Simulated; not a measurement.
# CH3Cl, a composed functional: a self-consistent calculation at fixed positions

Program: an electronic-structure code (development build), plane waves with its own PAW datasets. The system is an isolated atom, molecule or cluster in a periodic box.

## Input

Lengths are in Å, energies in eV and positions fractional. Keys for the starting density, mixing and convergence are left out.

```yaml
crystal:
  lattice:
    - [13.752792, 0.0, 0.0]
    - [0.0, 14.323078, 0.0]
    - [0.0, 0.0, 13.413836]
  atoms:
    - { symbol: C, position: [0.511800997, 0.540119419, 0.494293387] }
    - { symbol: H, position: [0.433155703, 0.551602805, 0.461280233] }
    - { symbol: H, position: [0.566844297, 0.545255395, 0.444101166] }
    - { symbol: H, position: [0.524159664, 0.584090785, 0.555898834] }
    - { symbol: Cl, position: [0.515544286, 0.415909215, 0.53393144] }
kpoints:
  mp_grid: { grid: [1, 1, 1], shift: [0.0, 0.0, 0.0] }
magnetization:
  spin_polarized: false
scf:
  occupations: { method: fixed }
  lower_state_search: "off"
hamiltonian:
  pseudopotentials: { kind: paw }
  xc:
    exchange: { pbe: { weight: 1.0, kappa: 0.868, mu: 0.1715 } }
    correlation: { pbe: { weight: 1.0, beta: 0.0428 } }
basis:
  ecutwfc: 420
```

## Result

- Free energy: -1370.8421 eV per cell, -274.1684 eV per atom (its zero depends on the PAW datasets)
- Valence electrons: 14
- k-points at the start of the run: 1
- Spin: not polarised

Electrons near each atom are the smooth valence density's integral over a sphere (radii in Å: C 1.06, H 0.66, Cl 1.28). The spheres may overlap, only waves up to 11 Å⁻¹ are summed, and the values aren't ionic charges.

| Atom | Electrons |
|---|---|
| C 1 | 4.42 |
| H 2 | 0.77 |
| H 3 | 0.97 |
| H 4 | 0.92 |
| Cl 5 | 6.25 |

Long-wave Fourier components of the smooth valence density, as its integral over the cell times exp(-iG·r), in electrons:

| h k l | d, Å | Re | Im |
|---|---|---|---|
| 0 1 0 | 14.323 | -12.3 | -1.53 |
| 1 0 0 | 13.753 | -13.4 | 1.10 |
| 0 0 1 | 13.414 | -13.3 | 1.10 |
| 1 1 0 | 9.920 | 12.0 | 0.52 |
| 1 -1 0 | 9.920 | 11.6 | -2.44 |
| 0 1 1 | 9.791 | 12.4 | 0.55 |
| 0 1 -1 | 9.791 | 11.0 | 2.28 |
| 1 0 1 | 9.603 | 12.5 | -2.12 |
| 1 0 -1 | 9.603 | 12.8 | 0.06 |
| 1 1 1 | 7.976 | -12.0 | 0.44 |
| 1 1 -1 | 7.976 | -10.8 | -1.38 |
| 1 -1 1 | 7.976 | -10.2 | 3.07 |
| 1 -1 -1 | 7.976 | -11.8 | 1.46 |
| 0 2 0 | 7.162 | 8.14 | 2.03 |

This state isn't known to be the ground state.
